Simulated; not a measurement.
# Ti, a composed functional: a self-consistent calculation at fixed positions

Program: an electronic-structure code (development build), plane waves with its own PAW datasets. The system is an isolated atom, molecule or cluster in a periodic box.

## Input

Lengths are in Å, energies in eV and positions fractional. Keys for the starting density, mixing and convergence are left out.

```yaml
crystal:
  lattice:
    - [10.061102, 0.0, 0.0]
    - [0.0, 10.061102, 0.0]
    - [0.0, 0.0, 10.061102]
  atoms:
    - { symbol: Ti, position: [0.5, 0.5, 0.5], spin: 2.0 }
kpoints:
  mp_grid: { grid: [1, 1, 1], shift: [0.0, 0.0, 0.0] }
magnetization:
  spin_polarized: true
scf:
  occupations: { method: fermi_dirac }
hamiltonian:
  pseudopotentials: { kind: paw }
  xc: { exchange: b88, correlation: lyp }
basis:
  ecutwfc: 420
```

## Result

- Free energy: -2501.6740 eV per cell, -2501.6740 eV per atom (its zero depends on the PAW datasets)
- Energy extrapolated to zero smearing: -2501.5997 eV per cell
- Valence electrons: 12
- k-points at the start of the run: 1 (the crystal's symmetry wasn't imposed)
- Spin: collinear
- Total spin moment of the cell: about 2.7 μB

Electrons near each atom are the smooth valence density's integral over a sphere (radii in Å: Ti 1.40). The spheres may overlap, only waves up to 11 Å⁻¹ are summed, and the values aren't ionic charges. The spin moments are the program's own, from other spheres that don't overlap.

| Atom | Electrons | Spin moment, μB |
|---|---|---|
| Ti 1 | 10.40 | 2.66 |

Long-wave Fourier components of the smooth valence density, as its integral over the cell times exp(-iG·r), in electrons:

| h k l | d, Å | Re | Im |
|---|---|---|---|
| 0 0 1 | 10.061 | -11.3 | 0.00 |
| 0 1 0 | 10.061 | -11.3 | 0.00 |
| 1 0 0 | 10.061 | -11.3 | 0.00 |
| 0 1 1 | 7.114 | 10.6 | 0.00 |
| 0 1 -1 | 7.114 | 10.6 | 0.00 |
| 1 0 1 | 7.114 | 10.6 | 0.00 |
| 1 0 -1 | 7.114 | 10.6 | 0.00 |
| 1 1 0 | 7.114 | 10.6 | 0.00 |
| 1 -1 0 | 7.114 | 10.6 | 0.00 |
| 1 1 1 | 5.809 | -10.1 | 0.00 |
| 1 1 -1 | 5.809 | -10.1 | 0.00 |
| 1 -1 1 | 5.809 | -10.1 | 0.00 |
| 1 -1 -1 | 5.809 | -10.1 | 0.00 |
| 0 0 2 | 5.031 | 9.62 | 0.00 |

This state isn't known to be the ground state.
